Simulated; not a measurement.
# O6Ti2B2, r2SCAN: a self-consistent calculation at fixed positions

Program: an electronic-structure code (development build), plane waves with its own PAW datasets. The cell is strained, with displaced atoms. It was generated, and needn't be a real material.

## Input

Lengths are in Å, energies in eV and positions fractional. Keys for the starting density, mixing and convergence are left out.

```yaml
crystal:
  lattice:
    - [2.271599, 4.034217, -0.004656]
    - [-2.339835, 4.073614, 0.004557]
    - [0.01292, -2.702668, 5.054527]
  atoms:
    - { symbol: O, position: [0.950381, 0.246852, 0.751096] }
    - { symbol: O, position: [0.550642, 0.94835, 0.748739] }
    - { symbol: O, position: [0.246943, 0.546675, 0.749141] }
    - { symbol: O, position: [0.04381, 0.750263, 0.247361] }
    - { symbol: O, position: [0.454551, 0.048142, 0.246226] }
    - { symbol: O, position: [0.752346, 0.453796, 0.251591] }
    - { symbol: Ti, position: [0.996126, 0.998965, 0.99411] }
    - { symbol: Ti, position: [0.496805, 0.504065, 0.499496] }
    - { symbol: B, position: [0.2505, 0.246522, 0.747091] }
    - { symbol: B, position: [0.747953, 0.753381, 0.253979] }
kpoints:
  mp_grid: { grid: [5, 5, 4], shift: [0.0, 0.5, 0.0] }
magnetization:
  spin_polarized: false
scf:
  occupations: { method: fermi_dirac, width: 0.025 }
  lower_state_search: "off"
hamiltonian:
  pseudopotentials: { kind: paw }
  xc: r2scan
basis:
  ecutwfc: 500
```

## Result

- Free energy: -8745.4045 eV per cell, -874.5405 eV per atom (its zero depends on the PAW datasets)
- Energy extrapolated to zero smearing: -8745.3881 eV per cell
- Valence electrons: 66
- k-points at the start of the run: 51
- Spin: not polarised

Electrons near each atom are the smooth valence density's integral over a sphere (radii in Å: O 0.95, Ti 1.40, B 1.15). The spheres may overlap, only waves up to 11 Å⁻¹ are summed, and the values aren't ionic charges.

| Atom | Electrons |
|---|---|
| O 1 | 5.93 |
| O 2 | 5.95 |
| O 3 | 5.93 |
| O 4 | 5.95 |
| O 5 | 5.96 |
| O 6 | 5.93 |
| Ti 7 | 11.25 |
| Ti 8 | 11.22 |
| B 9 | 5.12 |
| B 10 | 5.34 |

Long-wave Fourier components of the smooth valence density, as its integral over the cell times exp(-iG·r), in electrons:

| h k l | d, Å | Re | Im |
|---|---|---|---|
| 0 0 1 | 5.054 | 0.04 | 0.30 |
| 1 1 -1 | 3.916 | -0.08 | -0.17 |
| 0 1 0 | 3.905 | 0.11 | 0.40 |
| 1 0 0 | 3.845 | 0.17 | 0.38 |
| 1 1 0 | 3.575 | 9.03 | 0.33 |
| 0 1 -1 | 3.559 | 9.40 | -0.54 |
| 1 0 -1 | 3.528 | 9.18 | -0.09 |
| 1 1 -2 | 2.769 | 18.9 | -0.74 |
| 0 1 1 | 2.768 | 19.1 | 0.20 |
| 1 0 1 | 2.740 | 18.9 | 0.52 |
| 0 0 2 | 2.527 | -13.2 | 0.23 |
| 1 1 1 | 2.428 | 0.01 | 0.68 |
| 0 1 -2 | 2.421 | -0.22 | -0.05 |
| 1 0 -2 | 2.416 | 0.12 | -0.81 |

This state isn't known to be the ground state.
